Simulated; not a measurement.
# Ga2TlSe6, a composed functional: a self-consistent calculation at fixed positions

Program: an electronic-structure code (development build), plane waves with its own PAW datasets. The cell is a known structure type with other elements put in, at an estimated volume. It was generated, and needn't be a real material.

## Input

Lengths are in Å, energies in eV and positions fractional. Keys for the starting density, mixing and convergence are left out.

```yaml
crystal:
  lattice:
    - [0.0, 5.494343, 0.0]
    - [3.996471, 0.0, 0.0]
    - [1.998235, 2.747172, -10.709833]
  atoms:
    - { symbol: Ga, position: [0.32106, 0.82106, 0.35788] }
    - { symbol: Ga, position: [0.67894, 0.17894, 0.64212] }
    - { symbol: Tl, position: [0.0, 0.0, 0.0] }
    - { symbol: Se, position: [0.22596, 0.22596, 0.54808] }
    - { symbol: Se, position: [0.77404, 0.77404, 0.45192] }
    - { symbol: Se, position: [0.63949, 0.39599, 0.20802] }
    - { symbol: Se, position: [0.15249, 0.39599, 0.20802] }
    - { symbol: Se, position: [0.36051, 0.60401, 0.79198] }
    - { symbol: Se, position: [0.84751, 0.60401, 0.79198] }
kpoints:
  mp_grid: { grid: [4, 5, 2], shift: [0.5, 0.5, 0.5] }
magnetization:
  spin_polarized: false
scf:
  occupations: { method: fermi_dirac, width: 0.0186 }
  lower_state_search: "off"
hamiltonian:
  pseudopotentials: { kind: paw }
  xc: { exchange: r2scan, correlation: pbe }
total_charge: 1
basis:
  ecutwfc: 500
```

## Result

- Free energy: -51907.3401 eV per cell, -5767.4822 eV per atom (its zero depends on the PAW datasets)
- Energy extrapolated to zero smearing: -51907.3361 eV per cell
- Valence electrons: 134
- k-points at the start of the run: 20
- Spin: not polarised

Electrons near each atom are the smooth valence density's integral over a sphere (radii in Å: Ga 1.40, Tl 1.40, Se 1.40). The spheres may overlap, only waves up to 11 Å⁻¹ are summed, and the values aren't ionic charges.

| Atom | Electrons |
|---|---|
| Ga 1 | 11.40 |
| Ga 2 | 11.40 |
| Tl 3 | 11.06 |
| Se 4 | 14.67 |
| Se 5 | 14.67 |
| Se 6 | 14.74 |
| Se 7 | 14.74 |
| Se 8 | 14.74 |
| Se 9 | 14.74 |

Long-wave Fourier components of the smooth valence density, as its integral over the cell times exp(-iG·r), in electrons:

| h k l | d, Å | Re | Im |
|---|---|---|---|
| 0 0 1 | 10.710 | -16.8 | 0.00 |
| 0 0 2 | 5.355 | -19.5 | 0.00 |
| 1 0 0 | 5.322 | 2.99 | 0.00 |
| 1 0 1 | 5.322 | 2.99 | 0.00 |
| 1 0 2 | 4.354 | 19.1 | 0.00 |
| 1 0 -1 | 4.354 | 19.1 | 0.00 |
| 0 1 0 | 3.929 | -18.5 | 0.00 |
| 0 1 1 | 3.929 | -18.5 | 0.00 |
| 0 0 3 | 3.570 | -23.1 | 0.00 |
| 0 1 2 | 3.487 | -3.27 | 0.00 |
| 0 1 -1 | 3.487 | -3.27 | 0.00 |
| 1 0 3 | 3.378 | 10.5 | 0.00 |
| 1 0 -2 | 3.378 | 10.5 | 0.00 |
| 1 1 1 | 3.232 | 13.5 | 0.00 |

This state isn't known to be the ground state.
